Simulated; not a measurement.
# N2Br2H8, r2SCAN: a self-consistent calculation at fixed positions

Program: an electronic-structure code (development build), plane waves with its own PAW datasets. The cell is strained, with displaced atoms. It was generated, and needn't be a real material.

## Input

Lengths are in Å, energies in eV and positions fractional. Keys for the starting density, mixing and convergence are left out.

```yaml
crystal:
  lattice:
    - [7.892219, -0.004537, -0.003199]
    - [-0.002269, 3.972359, -0.004128]
    - [-0.0016, -0.004128, 3.930172]
  atoms:
    - { symbol: "N", position: [0.002628, 0.005968, 0.997594] }
    - { symbol: "N", position: [0.50281, 0.009484, 0.005295] }
    - { symbol: Br, position: [0.253131, 0.496941, 0.485636] }
    - { symbol: Br, position: [0.741934, 0.498685, 0.504256] }
    - { symbol: H, position: [0.071467, 0.145698, 0.143953] }
    - { symbol: H, position: [0.574171, 0.139781, 0.140378] }
    - { symbol: H, position: [0.080778, 0.862554, 0.854299] }
    - { symbol: H, position: [0.569775, 0.849347, 0.854353] }
    - { symbol: H, position: [0.431158, 0.851008, 0.158147] }
    - { symbol: H, position: [0.924079, 0.859209, 0.143982] }
    - { symbol: H, position: [0.426496, 0.136815, 0.852132] }
    - { symbol: H, position: [0.921166, 0.154095, 0.848798] }
kpoints:
  mp_grid: { grid: [3, 5, 5], shift: [0.5, 0.0, 0.5] }
magnetization:
  spin_polarized: false
scf:
  occupations: { method: fermi_dirac }
  lower_state_search: "off"
hamiltonian:
  pseudopotentials: { kind: paw }
  xc: r2scan
basis:
  ecutwfc: 500
```

## Result

- Free energy: -6489.3427 eV per cell, -540.7786 eV per atom (its zero depends on the PAW datasets)
- Energy extrapolated to zero smearing: -6489.3427 eV per cell
- Valence electrons: 32
- k-points at the start of the run: 38
- Spin: not polarised

Electrons near each atom are the smooth valence density's integral over a sphere (radii in Å: N 1.02, Br 1.40, H 0.66). The spheres may overlap, only waves up to 11 Å⁻¹ are summed, and the values aren't ionic charges.

| Atom | Electrons |
|---|---|
| N 1 | 5.73 |
| N 2 | 5.80 |
| Br 3 | 6.14 |
| Br 4 | 6.14 |
| H 5 | 1.05 |
| H 6 | 1.13 |
| H 7 | 0.95 |
| H 8 | 0.95 |
| H 9 | 0.91 |
| H 10 | 0.92 |
| H 11 | 0.99 |
| H 12 | 0.88 |

Long-wave Fourier components of the smooth valence density, as its integral over the cell times exp(-iG·r), in electrons:

| h k l | d, Å | Re | Im |
|---|---|---|---|
| 1 0 0 | 7.892 | -0.50 | 0.02 |
| 0 1 0 | 3.972 | 2.59 | -0.51 |
| 2 0 0 | 3.946 | 2.56 | -0.55 |
| 0 0 1 | 3.930 | 2.60 | -0.34 |
| 1 -1 0 | 3.550 | 0.23 | 0.02 |
| 1 1 0 | 3.547 | 0.22 | -0.03 |
| 1 0 -1 | 3.519 | 0.67 | -0.17 |
| 1 0 1 | 3.517 | -0.18 | 0.22 |
| 2 -1 0 | 2.801 | 13.1 | 0.15 |
| 2 1 0 | 2.798 | 13.1 | -0.33 |
| 0 1 -1 | 2.797 | 13.1 | -0.36 |
| 0 1 1 | 2.791 | 13.1 | -0.18 |
| 2 0 -1 | 2.786 | 13.0 | -0.17 |
| 2 0 1 | 2.784 | 13.0 | -0.08 |

This state isn't known to be the ground state.
